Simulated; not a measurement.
# Cu2Ag2Se2, CAM-B3LYP: a self-consistent calculation at fixed positions

Program: an electronic-structure code (development build), plane waves with its own PAW datasets. The cell matches entry 9008069 of the Crystallography Open Database, at 0.993 times its volume per atom.

## Input

Lengths are in Å, energies in eV and positions fractional. Keys for the starting density, mixing and convergence are left out.

```yaml
crystal:
  lattice:
    - [4.095529, 0.0, 0.0]
    - [0.0, 4.06061, 0.0]
    - [0.0, 0.0, 6.295442]
  atoms:
    - { symbol: Cu, position: [0.25, 0.75, 0.105], spin: 1.0 }
    - { symbol: Cu, position: [0.75, 0.25, 0.895], spin: 1.0 }
    - { symbol: Ag, position: [0.25, 0.25, 0.449] }
    - { symbol: Ag, position: [0.75, 0.75, 0.551] }
    - { symbol: Se, position: [0.25, 0.25, 0.873] }
    - { symbol: Se, position: [0.75, 0.75, 0.127] }
kpoints:
  mp_grid: { grid: [3, 3, 2], shift: [0, 0, 0] }
magnetization:
  spin_polarized: true
scf:
  occupations: { method: gaussian, width: 0.0861 }
hamiltonian:
  pseudopotentials: { kind: paw }
  xc: cam_b3lyp
basis:
  ecutwfc: 420
```

## Result

The hybrid ran on the mesh above. Its free energy and density were then corrected to a 5×5×3 mesh, by adding the change that a BLYP run showed between the two meshes.

- Free energy: -39447.1156 eV per cell, -6574.5193 eV per atom (its zero depends on the PAW datasets)
- Valence electrons: 108
- k-points at the start of the run: 8
- Spin: collinear, with every site's spin moment under 0.01 μB

Electrons near each atom are the smooth valence density's integral over a sphere (radii in Å: Cu 1.40, Ag 1.40, Se 1.40). The spheres may overlap, only waves up to 11 Å⁻¹ are summed, and the values aren't ionic charges.

| Atom | Electrons |
|---|---|
| Cu 1 | 19.43 |
| Cu 2 | 19.43 |
| Ag 3 | 17.91 |
| Ag 4 | 17.91 |
| Se 5 | 15.77 |
| Se 6 | 15.77 |

Long-wave Fourier components of the smooth valence density, as the integral over the cell of the density times exp(-iG·r), in electrons:

| h k l | d, Å | Re | Im |
|---|---|---|---|
| 0 0 1 | 6.295 | 15.8 | 0.00 |
| 1 0 1 | 3.433 | -10.5 | 0.00 |
| 1 0 -1 | 3.433 | 10.5 | 0.00 |
| 0 1 1 | 3.412 | 27.2 | 0.00 |
| 0 1 -1 | 3.412 | -27.2 | 0.00 |
| 0 0 2 | 3.148 | 27.7 | 0.00 |
| 1 1 0 | 2.884 | -17.1 | 0.00 |
| 1 -1 0 | 2.884 | 17.1 | 0.00 |
| 1 1 1 | 2.622 | 29.4 | 0.00 |
| 1 1 -1 | 2.622 | 29.4 | 0.00 |
| 1 -1 1 | 2.622 | -29.4 | 0.00 |
| 1 -1 -1 | 2.622 | -29.4 | 0.00 |
| 1 0 2 | 2.496 | 6.33 | 0.00 |
| 1 0 -2 | 2.496 | -6.33 | 0.00 |

This state isn't known to be the ground state.
